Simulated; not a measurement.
# Eu2In4As4, a composed functional: a self-consistent calculation at fixed positions

Program: an electronic-structure code (development build), plane waves with its own PAW datasets. The cell matches entry 4306483 of the Crystallography Open Database, at 1.007 times its volume per atom.

## Input

Lengths are in Å, energies in eV and positions fractional. Keys for the starting density, mixing and convergence are left out.

```yaml
crystal:
  lattice:
    - [4.21641181, 0.0, 0.0]
    - [-2.1082059, 3.65152068, 0.0]
    - [0.0, 0.0, 17.93039972]
  atoms:
    - { symbol: Eu, position: [0.0, 0.0, 0.5] }
    - { symbol: Eu, position: [0.0, 0.0, 0.0] }
    - { symbol: In, position: [0.6667, 0.3333, 0.32729] }
    - { symbol: In, position: [0.3334, 0.6667, 0.82729] }
    - { symbol: In, position: [0.6667, 0.3333, 0.17271] }
    - { symbol: In, position: [0.3333, 0.6666, 0.67271] }
    - { symbol: As, position: [0.3333, 0.6667, 0.39253] }
    - { symbol: As, position: [0.6666, 0.3333, 0.89253] }
    - { symbol: As, position: [0.3333, 0.6667, 0.10747] }
    - { symbol: As, position: [0.6667, 0.3334, 0.60747] }
kpoints:
  mp_grid: { grid: [5, 5, 1], shift: [0.0, 0.0, 0.5] }
magnetization:
  spin_polarized: false
scf:
  occupations: { method: fermi_dirac, width: 0.0723 }
  lower_state_search: "off"
hamiltonian:
  pseudopotentials: { kind: paw }
  xc:
    exchange: { pbe: { weight: 1.0, kappa: 0.467, mu: 0.1099 } }
    correlation: lda
basis:
  ecutwfc: 420
```

## Result

- Free energy: -58964.0272 eV per cell, -5896.4027 eV per atom (its zero depends on the PAW datasets)
- Energy extrapolated to zero smearing: -58963.4334 eV per cell
- Valence electrons: 146
- k-points at the start of the run: 9
- Spin: not polarised

Electrons near each atom are the smooth valence density's integral over a sphere (radii in Å: Eu 1.40, In 1.40, As 1.40). The spheres may overlap, only waves up to 11 Å⁻¹ are summed, and the values aren't ionic charges.

| Atom | Electrons |
|---|---|
| Eu 1 | 14.77 |
| Eu 2 | 14.77 |
| In 3 | 11.51 |
| In 4 | 11.51 |
| In 5 | 11.51 |
| In 6 | 11.51 |
| As 7 | 14.18 |
| As 8 | 14.18 |
| As 9 | 14.18 |
| As 10 | 14.18 |

Long-wave Fourier components of the smooth valence density, as its integral over the cell times exp(-iG·r), in electrons:

| h k l | d, Å | Re | Im |
|---|---|---|---|
| 0 0 2 | 8.965 | 16.6 | 0.00 |
| 0 0 4 | 4.483 | -33.6 | 0.00 |
| 1 0 0 | 3.651 | -17.9 | 0.00 |
| 0 1 0 | 3.651 | -17.9 | 0.00 |
| 1 -1 0 | 3.651 | -17.9 | 0.00 |
| 1 0 1 | 3.578 | 2.21 | -0.01 |
| 1 0 -1 | 3.578 | -2.22 | 0.01 |
| 0 1 1 | 3.578 | -2.21 | -0.01 |
| 0 1 -1 | 3.578 | 2.22 | 0.01 |
| 1 -1 1 | 3.578 | -2.21 | 0.02 |
| 1 -1 -1 | 3.578 | 2.21 | -0.02 |
| 1 0 2 | 3.382 | 26.0 | -0.01 |
| 1 0 -2 | 3.382 | 26.0 | 0.01 |
| 0 1 2 | 3.382 | 26.0 | 0.01 |

This state isn't known to be the ground state.
